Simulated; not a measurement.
# Tl4Mo2O8, r2SCAN: a self-consistent calculation at fixed positions

Program: an electronic-structure code (development build), plane waves with its own PAW datasets. The cell matches entry 2103606 of the Crystallography Open Database, at 1.007 times its volume per atom.

## Input

Lengths are in Å, energies in eV and positions fractional. Keys for the starting density, mixing and convergence are left out.

```yaml
crystal:
  lattice:
    - [5.29453512, 3.21621083, 0.0]
    - [5.29453512, -3.21621083, 0.0]
    - [0.14764562, 0.0, -8.05596217]
  atoms:
    - { symbol: Tl, position: [0.0, 0.0, 0.0] }
    - { symbol: Tl, position: [0.0506, 0.9494, 0.5] }
    - { symbol: Tl, position: [0.34068, 0.32648, 0.82233] }
    - { symbol: Tl, position: [0.67352, 0.65932, 0.17767] }
    - { symbol: Mo, position: [0.688, 0.6366, 0.6919] }
    - { symbol: Mo, position: [0.3634, 0.312, 0.3081] }
    - { symbol: O, position: [0.6401, 0.7421, 0.4901] }
    - { symbol: O, position: [0.2579, 0.3599, 0.5099] }
    - { symbol: O, position: [0.7957, 0.3297, 0.7127] }
    - { symbol: O, position: [0.6703, 0.2043, 0.2873] }
    - { symbol: O, position: [0.8826, 0.7226, 0.7833] }
    - { symbol: O, position: [0.2774, 0.1174, 0.2167] }
    - { symbol: O, position: [0.3989, 0.7685, 0.7993] }
    - { symbol: O, position: [0.2315, 0.6011, 0.2007] }
kpoints:
  mp_grid: { grid: [4, 4, 3], shift: [0.5, 0.5, 0.0] }
magnetization:
  spin_polarized: false
scf:
  occupations: { method: gaussian, width: 0.2527 }
  lower_state_search: "off"
hamiltonian:
  pseudopotentials: { kind: paw }
  xc: r2scan
basis:
  ecutwfc: 500
```

## Result

- Free energy: -60320.3023 eV per cell, -4308.5930 eV per atom (its zero depends on the PAW datasets)
- Energy extrapolated to zero smearing: -60320.3023 eV per cell
- Valence electrons: 128
- k-points at the start of the run: 16
- Spin: not polarised

Electrons near each atom are the smooth valence density's integral over a sphere (radii in Å: Tl 1.40, Mo 1.40, O 0.95). The spheres may overlap, only waves up to 11 Å⁻¹ are summed, and the values aren't ionic charges.

| Atom | Electrons |
|---|---|
| Tl 1 | 11.12 |
| Tl 2 | 11.10 |
| Tl 3 | 11.11 |
| Tl 4 | 11.11 |
| Mo 5 | 14.90 |
| Mo 6 | 14.90 |
| O 7 | 5.79 |
| O 8 | 5.79 |
| O 9 | 5.80 |
| O 10 | 5.80 |
| O 11 | 5.81 |
| O 12 | 5.81 |
| O 13 | 5.70 |
| O 14 | 5.70 |

Long-wave Fourier components of the smooth valence density, as the integral over the cell of the density times exp(-iG·r), in electrons:

| h k l | d, Å | Re | Im |
|---|---|---|---|
| 0 0 1 | 8.056 | -7.07 | 0.00 |
| 0 1 0 | 5.497 | -7.22 | 2.59 |
| 1 0 0 | 5.497 | -7.22 | -2.59 |
| 1 1 0 | 5.294 | -3.17 | 0.00 |
| 0 1 1 | 4.561 | -8.42 | -4.74 |
| 1 0 1 | 4.561 | -8.42 | 4.74 |
| 0 1 -1 | 4.521 | 15.3 | 7.61 |
| 1 0 -1 | 4.521 | 15.3 | -7.61 |
| 1 1 1 | 4.462 | 16.7 | 0.00 |
| 1 1 -1 | 4.387 | -6.39 | 0.00 |
| 0 0 2 | 4.028 | -24.2 | 0.00 |
| 0 1 2 | 3.264 | 37.5 | 9.69 |
| 1 0 2 | 3.264 | 37.5 | -9.69 |
| 0 1 -2 | 3.235 | 9.02 | 0.16 |

This state isn't known to be the ground state.
